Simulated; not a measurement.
# Nb6Ge2, a composed functional: a self-consistent calculation at fixed positions

Program: an electronic-structure code (development build), plane waves with its own PAW datasets. The cell is a known structure type with other elements put in, at an estimated volume. It was generated, and needn't be a real material.

## Input

Lengths are in Å, energies in eV and positions fractional. Keys for the starting density, mixing and convergence are left out.

```yaml
crystal:
  lattice:
    - [5.15186, 0.0, 0.0]
    - [0.0, 5.15186, 0.0]
    - [0.0, 0.0, 5.15186]
  atoms:
    - { symbol: Nb, position: [0.25, 0.0, 0.5] }
    - { symbol: Nb, position: [0.5, 0.75, 0.0] }
    - { symbol: Nb, position: [0.75, 0.0, 0.5] }
    - { symbol: Nb, position: [0.5, 0.25, 0.0] }
    - { symbol: Nb, position: [0.0, 0.5, 0.75] }
    - { symbol: Nb, position: [0.0, 0.5, 0.25] }
    - { symbol: Ge, position: [0.0, 0.0, 0.0] }
    - { symbol: Ge, position: [0.5, 0.5, 0.5] }
kpoints:
  mp_grid: { grid: [4, 4, 4], shift: [0.5, 0.5, 0.5] }
magnetization:
  spin_polarized: false
scf:
  occupations: { method: fermi_dirac }
  lower_state_search: "off"
hamiltonian:
  pseudopotentials: { kind: paw }
  xc: { exchange: { b88: 0.68, pbe: 0.32 }, correlation: lyp }
basis:
  ecutwfc: 420
```

## Result

- Free energy: -35967.4333 eV per cell, -4495.9292 eV per atom (its zero depends on the PAW datasets)
- Energy extrapolated to zero smearing: -35967.2782 eV per cell
- Valence electrons: 106
- k-points at the start of the run: 4
- Spin: not polarised

Electrons near each atom are the smooth valence density's integral over a sphere (radii in Å: Nb 1.40, Ge 1.40). The spheres may overlap, only waves up to 11 Å⁻¹ are summed, and the values aren't ionic charges.

| Atom | Electrons |
|---|---|
| Nb 1 | 11.55 |
| Nb 2 | 11.55 |
| Nb 3 | 11.55 |
| Nb 4 | 11.55 |
| Nb 5 | 11.55 |
| Nb 6 | 11.55 |
| Ge 7 | 13.22 |
| Ge 8 | 13.22 |

Long-wave Fourier components of the smooth valence density, as its integral over the cell times exp(-iG·r), in electrons:

| h k l | d, Å | Re | Im |
|---|---|---|---|
| 0 1 1 | 3.643 | 4.91 | 0.00 |
| 0 1 -1 | 3.643 | 4.91 | 0.00 |
| 1 0 1 | 3.643 | 4.91 | 0.00 |
| 1 0 -1 | 3.643 | 4.91 | 0.00 |
| 1 1 0 | 3.643 | 4.91 | 0.00 |
| 1 -1 0 | 3.643 | 4.91 | 0.00 |
| 0 0 2 | 2.576 | 29.1 | 0.00 |
| 0 2 0 | 2.576 | 29.1 | 0.00 |
| 2 0 0 | 2.576 | 29.1 | 0.00 |
| 0 1 2 | 2.304 | 19.0 | 0.00 |
| 0 1 -2 | 2.304 | 19.0 | 0.00 |
| 0 2 1 | 2.304 | -19.0 | 0.00 |
| 0 2 -1 | 2.304 | -19.0 | 0.00 |
| 1 0 2 | 2.304 | -19.0 | 0.00 |

This state isn't known to be the ground state.
